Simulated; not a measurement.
# Ni2Ga, a composed functional: a self-consistent calculation at fixed positions

Program: an electronic-structure code (development build), plane waves with its own PAW datasets. The cell is a crystal's, with a point defect. It was generated, and needn't be a real material.

## Input

Lengths are in Å, energies in eV and positions fractional. Keys for the starting density, mixing and convergence are left out.

```yaml
crystal:
  lattice:
    - [-0.023325, 2.915363, 2.929172]
    - [2.872503, 0.013568, 2.892279]
    - [2.899995, 2.905961, -0.013924]
  atoms:
    - { symbol: Ni, position: [0.274169, 0.242232, 0.237318], spin: 2.0 }
    - { symbol: Ni, position: [0.739184, 0.755143, 0.751343], spin: 2.0 }
    - { symbol: Ga, position: [0.002556, 0.986563, 0.006684] }
kpoints:
  mp_grid: { grid: [5, 5, 5], shift: [0, 0, 0] }
magnetization:
  spin_polarized: true
scf:
  occupations: { method: fermi_dirac }
hamiltonian:
  pseudopotentials: { kind: paw }
  xc:
    exchange: pbe
    correlation: pbe
    exx: { coeff: 0.339, omega: 0.23 }
basis:
  ecutwfc: 420
```

## Result

- Free energy: -15457.8008 eV per cell, -5152.6003 eV per atom (its zero depends on the PAW datasets)
- Energy extrapolated to zero smearing: -15457.7753 eV per cell
- Valence electrons: 49
- k-points at the start of the run: 63
- Spin: collinear
- Total spin moment of the cell: about 1.8 μB

Electrons near each atom are the smooth valence density's integral over a sphere (radii in Å: Ni 1.38, Ga 1.40). The spheres may overlap, only waves up to 11 Å⁻¹ are summed, and the values aren't ionic charges. The spin moments are the program's own, from other spheres that don't overlap.

| Atom | Electrons | Spin moment, μB |
|---|---|---|
| Ni 1 | 17.33 | 0.98 |
| Ni 2 | 17.34 | 0.97 |
| Ga 3 | 12.20 | -0.06 |

Long-wave Fourier components of the smooth valence density, as its integral over the cell times exp(-iG·r), in electrons:

| h k l | d, Å | Re | Im |
|---|---|---|---|
| 1 0 0 | 3.383 | 6.43 | -0.02 |
| 0 0 1 | 3.368 | 10.9 | -0.36 |
| 1 1 1 | 3.347 | 10.3 | 0.25 |
| 0 1 0 | 3.326 | 10.6 | 0.82 |
| 1 1 0 | 2.917 | -17.8 | 1.52 |
| 1 0 1 | 2.904 | -17.8 | -0.35 |
| 0 1 1 | 2.898 | -17.7 | -0.79 |
| 1 0 -1 | 2.074 | 28.5 | -1.47 |
| 2 1 1 | 2.066 | 28.5 | -0.78 |
| 1 1 2 | 2.053 | 28.8 | 0.71 |
| 0 1 -1 | 2.050 | 28.5 | 0.30 |
| 1 -1 0 | 2.050 | 28.0 | -1.77 |
| 1 2 1 | 2.038 | 28.4 | 0.99 |
| 2 1 0 | 1.770 | 9.55 | 0.06 |

This state isn't known to be the ground state.
